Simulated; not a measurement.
# Ga2Y, r2SCAN: a self-consistent calculation at fixed positions

Program: an electronic-structure code (development build), plane waves with its own PAW datasets. The cell matches entry 1523117 of the Crystallography Open Database, at 0.994 times its volume per atom.

## Input

Lengths are in Å, energies in eV and positions fractional. Keys for the starting density, mixing and convergence are left out.

```yaml
crystal:
  lattice:
    - [4.207854, 0.0, 0.0]
    - [-2.103927, 3.644109, 0.0]
    - [0.0, 0.0, 4.102084]
  atoms:
    - { symbol: Ga, position: [0.3333, 0.6667, 0.5] }
    - { symbol: Ga, position: [0.6666, 0.3333, 0.5] }
    - { symbol: "Y", position: [0.0, 0.0, 0.0] }
kpoints:
  mp_grid: { grid: [5, 5, 5], shift: [0.0, 0.0, 0.0] }
magnetization:
  spin_polarized: false
scf:
  occupations: { method: fermi_dirac }
  lower_state_search: "off"
hamiltonian:
  pseudopotentials: { kind: paw }
  xc: r2scan
basis:
  ecutwfc: 500
```

## Result

- Free energy: -11442.6166 eV per cell, -3814.2055 eV per atom (its zero depends on the PAW datasets)
- Energy extrapolated to zero smearing: -11442.6027 eV per cell
- Valence electrons: 37
- k-points at the start of the run: 27
- Spin: not polarised

Electrons near each atom are the smooth valence density's integral over a sphere (radii in Å: Ga 1.40, Y 1.40). The spheres may overlap, only waves up to 11 Å⁻¹ are summed, and the values aren't ionic charges.

| Atom | Electrons |
|---|---|
| Ga 1 | 12.33 |
| Ga 2 | 12.33 |
| Y 3 | 8.86 |

Long-wave Fourier components of the smooth valence density, as its integral over the cell times exp(-iG·r), in electrons:

| h k l | d, Å | Re | Im |
|---|---|---|---|
| 0 0 1 | 4.102 | -14.0 | 0.00 |
| 0 1 0 | 3.644 | -3.75 | 0.00 |
| 1 0 0 | 3.644 | -3.76 | 0.00 |
| 1 -1 0 | 3.644 | -3.76 | 0.00 |
| 0 1 1 | 2.724 | 13.2 | 0.00 |
| 0 1 -1 | 2.724 | 13.2 | 0.00 |
| 1 0 1 | 2.724 | 13.2 | 0.00 |
| 1 0 -1 | 2.724 | 13.2 | 0.00 |
| 1 -1 1 | 2.724 | 13.2 | 0.00 |
| 1 -1 -1 | 2.724 | 13.2 | 0.00 |
| 1 1 0 | 2.104 | 17.5 | 0.00 |
| 1 -2 0 | 2.104 | 17.5 | 0.00 |
| 2 -1 0 | 2.104 | 17.5 | 0.01 |
| 0 0 2 | 2.051 | 17.0 | 0.00 |

This state isn't known to be the ground state.
